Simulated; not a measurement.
# Bi3Pt6S4, r2SCAN: a self-consistent calculation at fixed positions

Program: an electronic-structure code (development build), plane waves with its own PAW datasets. The cell is a crystal's, with a point defect. It was generated, and needn't be a real material.

## Input

Lengths are in Å, energies in eV and positions fractional. Keys for the starting density, mixing and convergence are left out.

```yaml
crystal:
  lattice:
    - [-4.246847, 4.350759, 4.2883]
    - [4.289654, -4.144307, 4.124656]
    - [4.302182, 4.199642, -4.081849]
  atoms:
    - { symbol: Bi, position: [0.016815, 0.016453, 0.014149] }
    - { symbol: Bi, position: [0.002777, 0.489806, 0.506525] }
    - { symbol: Bi, position: [0.49296, 0.498194, 0.996985] }
    - { symbol: Pt, position: [0.250084, 0.539535, 0.287323] }
    - { symbol: Pt, position: [0.752217, 0.96362, 0.214127] }
    - { symbol: Pt, position: [0.283074, 0.248487, 0.53969] }
    - { symbol: Pt, position: [0.219525, 0.747486, 0.964566] }
    - { symbol: Pt, position: [0.53217, 0.281145, 0.242561] }
    - { symbol: Pt, position: [0.966132, 0.21363, 0.752642] }
    - { symbol: S, position: [0.945189, 0.501465, 0.996489] }
    - { symbol: S, position: [0.004053, 0.949879, 0.503599] }
    - { symbol: S, position: [0.548209, 0.551429, 0.548724] }
    - { symbol: S, position: [0.491456, 0.992023, 0.942676] }
kpoints:
  mp_grid: { grid: [3, 3, 3], shift: [0.0, 0.0, 0.0] }
magnetization:
  spin_polarized: false
scf:
  occupations: { method: fermi_dirac, width: 0.0141 }
  lower_state_search: "off"
hamiltonian:
  pseudopotentials: { kind: paw }
  xc: r2scan
basis:
  ecutwfc: 500
```

## Result

- Free energy: -116080.2359 eV per cell, -8929.2489 eV per atom (its zero depends on the PAW datasets)
- Energy extrapolated to zero smearing: -116080.2307 eV per cell
- Valence electrons: 177
- k-points at the start of the run: 14
- Spin: not polarised

Electrons near each atom are the smooth valence density's integral over a sphere (radii in Å: Bi 1.40, Pt 1.40, S 1.32). The spheres may overlap, only waves up to 11 Å⁻¹ are summed, and the values aren't ionic charges.

| Atom | Electrons |
|---|---|
| Bi 1 | 12.71 |
| Bi 2 | 12.69 |
| Bi 3 | 12.71 |
| Pt 4 | 16.97 |
| Pt 5 | 17.01 |
| Pt 6 | 17.04 |
| Pt 7 | 17.12 |
| Pt 8 | 17.01 |
| Pt 9 | 17.01 |
| S 10 | 5.46 |
| S 11 | 5.51 |
| S 12 | 5.44 |
| S 13 | 5.50 |

Long-wave Fourier components of the smooth valence density, as its integral over the cell times exp(-iG·r), in electrons:

| h k l | d, Å | Re | Im |
|---|---|---|---|
| 1 0 0 | 6.142 | 12.2 | -23.8 |
| 0 0 1 | 6.096 | 13.2 | -20.2 |
| 0 1 0 | 6.037 | -11.9 | -22.2 |
| 1 -1 0 | 6.020 | 12.3 | 22.5 |
| 1 0 -1 | 5.979 | -13.7 | -20.8 |
| 0 1 -1 | 5.851 | 11.1 | 20.9 |
| 1 -1 -1 | 4.295 | -8.15 | 0.04 |
| 1 -1 1 | 4.271 | -8.65 | -1.38 |
| 1 1 -1 | 4.203 | -8.57 | 0.58 |
| 1 0 1 | 3.561 | 0.38 | 26.1 |
| 0 1 1 | 3.547 | 19.4 | 25.0 |
| 1 1 0 | 3.529 | 18.8 | 25.1 |
| 2 -1 0 | 3.519 | -17.7 | 27.7 |
| 2 -1 -1 | 3.494 | -1.27 | 26.9 |

This state isn't known to be the ground state.
